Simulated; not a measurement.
# Mn2In4S8, r2SCAN: a self-consistent calculation at fixed positions

Program: an electronic-structure code (development build), plane waves with its own PAW datasets. The cell is a slab in vacuum. It was generated, and needn't be a real material.

## Input

Lengths are in Å, energies in eV and positions fractional. Keys for the starting density, mixing and convergence are left out.

```yaml
crystal:
  lattice:
    - [7.536637, 0.0, 0.0]
    - [3.77815, 6.50705, 0.0]
    - [0.0, 0.0, 21.90841251]
  atoms:
    - { symbol: Mn, position: [0.138165, 0.174999, 0.4886725] }
    - { symbol: Mn, position: [0.465032, 0.519883, 0.56086047] }
    - { symbol: In, position: [0.663334, 0.666788, 0.39953335] }
    - { symbol: In, position: [0.153999, 0.680306, 0.38797882] }
    - { symbol: In, position: [0.830153, 0.842325, 0.53359819] }
    - { symbol: In, position: [0.642524, 0.172833, 0.39783659] }
    - { symbol: S, position: [0.684236, 0.682454, 0.60565855] }
    - { symbol: S, position: [0.525518, 0.973788, 0.454483] }
    - { symbol: S, position: [0.494042, 0.492975, 0.45686751] }
    - { symbol: S, position: [0.980604, 0.532351, 0.46326055] }
    - { symbol: S, position: [0.136642, 0.668582, 0.59523396] }
    - { symbol: S, position: [0.983764, 0.992779, 0.45943749] }
    - { symbol: S, position: [0.682899, 0.130777, 0.60376148] }
    - { symbol: S, position: [0.151531, 0.15605, 0.61202118] }
kpoints:
  mp_grid: { grid: [3, 3, 1], shift: [0.5, 0.5, 0.0] }
magnetization:
  spin_polarized: false
scf:
  occupations: { method: methfessel_paxton, width: 0.0316 }
  lower_state_search: "off"
hamiltonian:
  pseudopotentials: { kind: paw }
  xc: r2scan
efield:
  axis: 3
  dipole_correction: true
basis:
  ecutwfc: 500
```

## Result

- Free energy: -37495.8832 eV per cell, -2678.2774 eV per atom (its zero depends on the PAW datasets)
- Energy extrapolated to zero smearing: -37495.8828 eV per cell
- Valence electrons: 130
- k-points at the start of the run: 5
- Spin: not polarised

Electrons near each atom are the smooth valence density's integral over a sphere (radii in Å: Mn 1.40, In 1.40, S 1.32). The spheres may overlap, only waves up to 11 Å⁻¹ are summed, and the values aren't ionic charges.

| Atom | Electrons |
|---|---|
| Mn 1 | 14.05 |
| Mn 2 | 14.11 |
| In 3 | 11.53 |
| In 4 | 11.39 |
| In 5 | 11.62 |
| In 6 | 11.50 |
| S 7 | 5.02 |
| S 8 | 5.48 |
| S 9 | 5.43 |
| S 10 | 5.41 |
| S 11 | 5.22 |
| S 12 | 5.44 |
| S 13 | 5.06 |
| S 14 | 4.80 |

Long-wave Fourier components of the smooth valence density, as its integral over the cell times exp(-iG·r), in electrons:

| h k l | d, Å | Re | Im |
|---|---|---|---|
| 0 0 1 | 21.908 | -113 | -7.95 |
| 0 0 2 | 10.954 | 70.4 | 12.1 |
| 0 0 3 | 7.303 | -21.6 | -10.6 |
| 1 1 0 | 6.526 | 6.28 | 11.3 |
| 1 0 0 | 6.518 | -3.38 | 8.69 |
| 0 1 0 | 6.507 | -4.63 | 11.9 |
| 1 1 1 | 6.255 | -1.17 | -8.52 |
| 1 1 -1 | 6.255 | -8.08 | -8.45 |
| 1 0 1 | 6.247 | 4.69 | -6.19 |
| 1 0 -1 | 6.247 | -0.93 | -7.44 |
| 0 1 1 | 6.238 | 6.17 | -8.90 |
| 0 1 -1 | 6.238 | 0.13 | -9.25 |
| 1 1 2 | 5.607 | -3.04 | -0.21 |
| 1 1 -2 | 5.607 | 3.67 | 2.96 |

This state isn't known to be the ground state.
